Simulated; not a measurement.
# Ba2H2Br2, a composed functional: a self-consistent calculation at fixed positions

Program: an electronic-structure code (development build), plane waves with its own PAW datasets. The cell is strained, with displaced atoms. It was generated, and needn't be a real material.

## Input

Lengths are in Å, energies in eV and positions fractional. Keys for the starting density, mixing and convergence are left out.

```yaml
crystal:
  lattice:
    - [4.518173, 0.011162, 0.006252]
    - [0.011162, 4.570548, 0.07887]
    - [0.010176, 0.128362, 7.416557]
  atoms:
    - { symbol: Ba, position: [0.992846, 0.514118, 0.180908] }
    - { symbol: Ba, position: [0.505338, 0.984171, 0.833199] }
    - { symbol: H, position: [0.973404, 0.010274, 0.008842] }
    - { symbol: H, position: [0.523199, 0.464075, 0.988307] }
    - { symbol: Br, position: [0.007829, 0.496694, 0.670945] }
    - { symbol: Br, position: [0.48682, 0.993449, 0.342622] }
kpoints:
  mp_grid: { grid: [2, 2, 1], shift: [0, 0, 0] }
magnetization:
  spin_polarized: false
scf:
  occupations: { method: fermi_dirac }
hamiltonian:
  pseudopotentials: { kind: paw }
  xc:
    exchange: pbe
    correlation: pbe
    exx: { coeff: 0.167, omega: 0.199 }
basis:
  ecutwfc: 420
```

## Result

The hybrid ran on the mesh above. Its free energy and density were then corrected to a 4×4×3 mesh, by adding the change that a PBE run showed between the two meshes.

- Free energy: -17515.0308 eV per cell, -2919.1718 eV per atom (its zero depends on the PAW datasets)
- Valence electrons: 36
- k-points at the start of the run: 4
- Spin: not polarised

Electrons near each atom are the smooth valence density's integral over a sphere (radii in Å: Ba 1.40, H 0.66, Br 1.40). The spheres may overlap, only waves up to 11 Å⁻¹ are summed, and the values aren't ionic charges.

| Atom | Electrons |
|---|---|
| Ba 1 | 7.33 |
| Ba 2 | 7.35 |
| H 3 | 0.66 |
| H 4 | 0.66 |
| Br 5 | 6.11 |
| Br 6 | 6.11 |

Long-wave Fourier components of the smooth valence density, as the integral over the cell of the density times exp(-iG·r), in electrons:

| h k l | d, Å | Re | Im |
|---|---|---|---|
| 0 0 1 | 7.413 | 3.17 | -0.02 |
| 0 1 0 | 4.569 | 0.02 | 0.92 |
| 1 0 0 | 4.518 | 0.00 | 0.13 |
| 0 1 1 | 3.951 | 0.32 | 1.60 |
| 1 0 1 | 3.863 | -0.15 | -0.98 |
| 1 0 -1 | 3.853 | -0.05 | 2.53 |
| 0 1 -1 | 3.831 | -0.09 | -1.35 |
| 0 0 2 | 3.707 | -7.30 | 0.83 |
| 1 1 0 | 3.220 | -12.5 | -0.24 |
| 1 -1 0 | 3.205 | -12.4 | -0.03 |
| 1 1 1 | 2.982 | 1.44 | 0.27 |
| 1 -1 -1 | 2.966 | 2.45 | -0.13 |
| 0 1 2 | 2.928 | 0.70 | 9.36 |
| 1 1 -1 | 2.926 | 1.45 | 0.24 |

This state isn't known to be the ground state.
